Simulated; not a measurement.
# Nd4P4, r2SCAN: a self-consistent calculation at fixed positions

Program: an electronic-structure code (development build), plane waves with its own PAW datasets. The cell is strained, with displaced atoms. It was generated, and needn't be a real material.

## Input

Lengths are in Å, energies in eV and positions fractional. Keys for the starting density, mixing and convergence are left out.

```yaml
crystal:
  lattice:
    - [0.001487, 0.000145, 5.900021]
    - [5.902166, -0.001528, 0.001487]
    - [2.950299, 5.900542, 2.950899]
  atoms:
    - { symbol: Nd, position: [0.968581, 0.99408, 0.01853] }
    - { symbol: Nd, position: [0.550097, 0.492624, 0.961607] }
    - { symbol: Nd, position: [0.749948, 0.208338, 0.535291] }
    - { symbol: Nd, position: [0.239194, 0.714662, 0.518688] }
    - { symbol: P, position: [0.294635, 0.291114, 0.438875] }
    - { symbol: P, position: [0.773017, 0.735094, 0.502875] }
    - { symbol: P, position: [0.484648, 0.948158, 0.036795] }
    - { symbol: P, position: [0.005093, 0.463633, 0.022066] }
kpoints:
  mp_grid: { grid: [4, 4, 3], shift: [0.5, 0.5, 0.5] }
magnetization:
  spin_polarized: false
scf:
  occupations: { method: fermi_dirac, width: 0.084 }
  lower_state_search: standard
hamiltonian:
  pseudopotentials: { kind: paw }
  xc: r2scan
basis:
  ecutwfc: 500
```

## Result

- Free energy: -32418.7100 eV per cell, -4052.3388 eV per atom (its zero depends on the PAW datasets)
- Energy extrapolated to zero smearing: -32418.1430 eV per cell
- Valence electrons: 76
- k-points at the start of the run: 24
- Spin: not polarised

Electrons near each atom are the smooth valence density's integral over a sphere (radii in Å: Nd 1.40, P 1.39). The spheres may overlap, only waves up to 11 Å⁻¹ are summed, and the values aren't ionic charges.

| Atom | Electrons |
|---|---|
| Nd 1 | 11.46 |
| Nd 2 | 11.51 |
| Nd 3 | 11.44 |
| Nd 4 | 11.49 |
| P 5 | 4.49 |
| P 6 | 4.67 |
| P 7 | 4.58 |
| P 8 | 4.54 |

Long-wave Fourier components of the smooth valence density, as the integral over the cell of the density times exp(-iG·r), in electrons:

| h k l | d, Å | Re | Im |
|---|---|---|---|
| 0 0 1 | 5.901 | 0.11 | 2.18 |
| 0 1 0 | 5.280 | -1.06 | 0.45 |
| 0 1 1 | 5.278 | 0.87 | -3.81 |
| 1 0 1 | 5.277 | -2.87 | 1.81 |
| 1 0 0 | 5.277 | 0.54 | 4.98 |
| 1 1 1 | 4.174 | 0.10 | -2.64 |
| 1 -1 0 | 4.172 | -0.19 | 2.72 |
| 1 1 0 | 3.408 | 20.1 | 3.79 |
| 1 -1 1 | 3.407 | 20.0 | -4.33 |
| 1 1 2 | 3.407 | 20.4 | 0.66 |
| 1 -1 -1 | 3.406 | 19.2 | -1.02 |
| 0 1 -1 | 3.274 | 0.55 | 2.06 |
| 1 0 2 | 3.273 | 3.51 | -1.71 |
| 1 0 -1 | 3.273 | 2.23 | 5.18 |

This state isn't known to be the ground state. Spin polarisation was switched off, and a magnetic state may lie much lower.
